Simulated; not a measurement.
# P2S7FCs, r2SCAN: a self-consistent calculation at fixed positions

Program: an electronic-structure code (development build), plane waves with its own PAW datasets. The cell is a known structure type with other elements put in, at an estimated volume. It was generated, and needn't be a real material.

## Input

Lengths are in Å, energies in eV and positions fractional. Keys for the starting density, mixing and convergence are left out.

```yaml
crystal:
  lattice:
    - [4.2958, 4.753599, 0.0]
    - [4.2958, -4.753599, 0.0]
    - [0.955175, 0.0, -6.653131]
  atoms:
    - { symbol: P, position: [0.9455, 0.6605, 0.5806] }
    - { symbol: P, position: [0.3395, 0.0545, 0.4194] }
    - { symbol: S, position: [0.6826, 0.6338, 0.7743] }
    - { symbol: S, position: [0.3662, 0.3174, 0.2257] }
    - { symbol: S, position: [0.8561, 0.5295, 0.3352] }
    - { symbol: S, position: [0.4705, 0.1439, 0.6648] }
    - { symbol: S, position: [0.1842, 0.5564, 0.7199] }
    - { symbol: S, position: [0.4436, 0.8158, 0.2801] }
    - { symbol: S, position: [0.0068, 0.9932, 0.5] }
    - { symbol: F, position: [0.4975, 0.5025, 0.5] }
    - { symbol: Cs, position: [0.89532, 0.10468, 0.0] }
kpoints:
  mp_grid: { grid: [3, 3, 3], shift: [0.5, 0.5, 0.0] }
magnetization:
  spin_polarized: false
scf:
  occupations: { method: fermi_dirac }
  lower_state_search: "off"
hamiltonian:
  pseudopotentials: { kind: paw }
  xc: r2scan
basis:
  ecutwfc: 500
```

## Result

- Free energy: -14353.8013 eV per cell, -1304.8910 eV per atom (its zero depends on the PAW datasets)
- Energy extrapolated to zero smearing: -14353.6611 eV per cell
- Valence electrons: 68
- k-points at the start of the run: 10
- Spin: not polarised

Electrons near each atom are the smooth valence density's integral over a sphere (radii in Å: P 1.39, S 1.32, F 0.96, Cs 1.40). The spheres may overlap, only waves up to 11 Å⁻¹ are summed, and the values aren't ionic charges.

| Atom | Electrons |
|---|---|
| P 1 | 5.64 |
| P 2 | 5.64 |
| S 3 | 5.30 |
| S 4 | 5.30 |
| S 5 | 5.29 |
| S 6 | 5.29 |
| S 7 | 5.31 |
| S 8 | 5.31 |
| S 9 | 5.51 |
| F 10 | 6.56 |
| Cs 11 | 6.69 |

Long-wave Fourier components of the smooth valence density, as its integral over the cell times exp(-iG·r), in electrons:

| h k l | d, Å | Re | Im |
|---|---|---|---|
| 0 0 1 | 6.653 | -17.2 | 0.00 |
| 0 1 0 | 6.338 | -4.53 | 0.58 |
| 1 0 0 | 6.338 | -4.53 | -0.58 |
| 0 1 1 | 4.853 | 3.01 | -8.04 |
| 1 0 1 | 4.853 | 3.01 | 8.04 |
| 1 -1 0 | 4.754 | 8.73 | -4.99 |
| 0 1 -1 | 4.364 | 8.37 | -1.59 |
| 1 0 -1 | 4.364 | 8.37 | 1.59 |
| 1 1 0 | 4.252 | 0.89 | 0.00 |
| 1 -1 1 | 3.868 | -3.79 | 10.6 |
| 1 -1 -1 | 3.868 | -3.79 | 10.6 |
| 1 1 1 | 3.839 | -5.35 | 0.00 |
| 1 1 -1 | 3.372 | 4.70 | 0.00 |
| 0 0 2 | 3.327 | -0.03 | 0.00 |

This state isn't known to be the ground state.
